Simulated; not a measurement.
# Co10Y6, a composed functional: a self-consistent calculation at fixed positions

Program: an electronic-structure code (development build), plane waves with its own PAW datasets. The cell is a known structure type with other elements put in, then strained and with its atoms displaced. It was generated, and needn't be a real material.

## Input

Lengths are in Å, energies in eV and positions fractional. Keys for the starting density, mixing and convergence are left out.

```yaml
crystal:
  lattice:
    - [4.344267, 3.681375, 0.034409]
    - [4.435027, -3.793199, -0.000634]
    - [-0.034459, -0.04405, -8.816656]
  atoms:
    - { symbol: Co, position: [0.550057, 0.991019, 0.717883] }
    - { symbol: Co, position: [0.403956, 0.946067, 0.25683] }
    - { symbol: Co, position: [0.040559, 0.532441, 0.279186] }
    - { symbol: Co, position: [0.943622, 0.421584, 0.770115] }
    - { symbol: Co, position: [0.195067, 0.793739, 0.470884] }
    - { symbol: Co, position: [0.788592, 0.152738, 0.955972] }
    - { symbol: Co, position: [0.870925, 0.165632, 0.541866] }
    - { symbol: Co, position: [0.159966, 0.739403, 0.070593] }
    - { symbol: Co, position: [0.557949, 0.496591, 0.774162] }
    - { symbol: Co, position: [0.46654, 0.540283, 0.237953] }
    - { symbol: "Y", position: [0.709498, 0.754369, 0.019274] }
    - { symbol: "Y", position: [0.247782, 0.297785, 0.496665] }
    - { symbol: "Y", position: [0.29381, 0.275819, 0.007882] }
    - { symbol: "Y", position: [0.699909, 0.753912, 0.511206] }
    - { symbol: "Y", position: [0.092134, 0.88024, 0.737231] }
    - { symbol: "Y", position: [0.894037, 0.129781, 0.247494] }
kpoints:
  mp_grid: { grid: [3, 3, 2], shift: [0.0, 0.0, 0.0] }
magnetization:
  spin_polarized: false
scf:
  occupations: { method: fermi_dirac }
  lower_state_search: "off"
hamiltonian:
  pseudopotentials: { kind: paw }
  xc: { exchange: r2scan, correlation: pbe }
basis:
  ecutwfc: 500
```

## Result

- Free energy: -74455.2721 eV per cell, -4653.4545 eV per atom (its zero depends on the PAW datasets)
- Energy extrapolated to zero smearing: -74454.8399 eV per cell
- Valence electrons: 236
- k-points at the start of the run: 10
- Spin: not polarised

Electrons near each atom are the smooth valence density's integral over a sphere (radii in Å: Co 1.39, Y 1.40). The spheres may overlap, only waves up to 11 Å⁻¹ are summed, and the values aren't ionic charges.

| Atom | Electrons |
|---|---|
| Co 1 | 16.59 |
| Co 2 | 16.64 |
| Co 3 | 16.74 |
| Co 4 | 16.65 |
| Co 5 | 16.72 |
| Co 6 | 16.67 |
| Co 7 | 16.79 |
| Co 8 | 16.69 |
| Co 9 | 16.51 |
| Co 10 | 16.61 |
| Y 11 | 9.09 |
| Y 12 | 9.06 |
| Y 13 | 8.90 |
| Y 14 | 9.07 |
| Y 15 | 9.11 |
| Y 16 | 9.11 |

Long-wave Fourier components of the smooth valence density, as its integral over the cell times exp(-iG·r), in electrons:

| h k l | d, Å | Re | Im |
|---|---|---|---|
| 0 0 1 | 8.816 | -3.28 | -2.81 |
| 0 1 0 | 5.761 | -0.52 | 9.89 |
| 1 0 0 | 5.621 | 7.34 | -1.36 |
| 0 1 1 | 4.828 | 13.4 | 3.68 |
| 0 1 -1 | 4.817 | -31.9 | -8.41 |
| 1 0 -1 | 4.767 | 28.9 | 9.56 |
| 1 0 1 | 4.713 | -43.2 | 6.84 |
| 0 0 2 | 4.408 | -21.6 | -3.96 |
| 1 1 0 | 4.388 | 23.6 | -4.88 |
| 1 1 -1 | 3.941 | -3.90 | 14.9 |
| 1 1 1 | 3.916 | 10.0 | 10.1 |
| 1 -1 0 | 3.736 | -37.9 | 19.8 |
| 0 1 2 | 3.505 | 38.5 | -15.4 |
| 0 1 -2 | 3.497 | 19.5 | 9.41 |

This state isn't known to be the ground state.
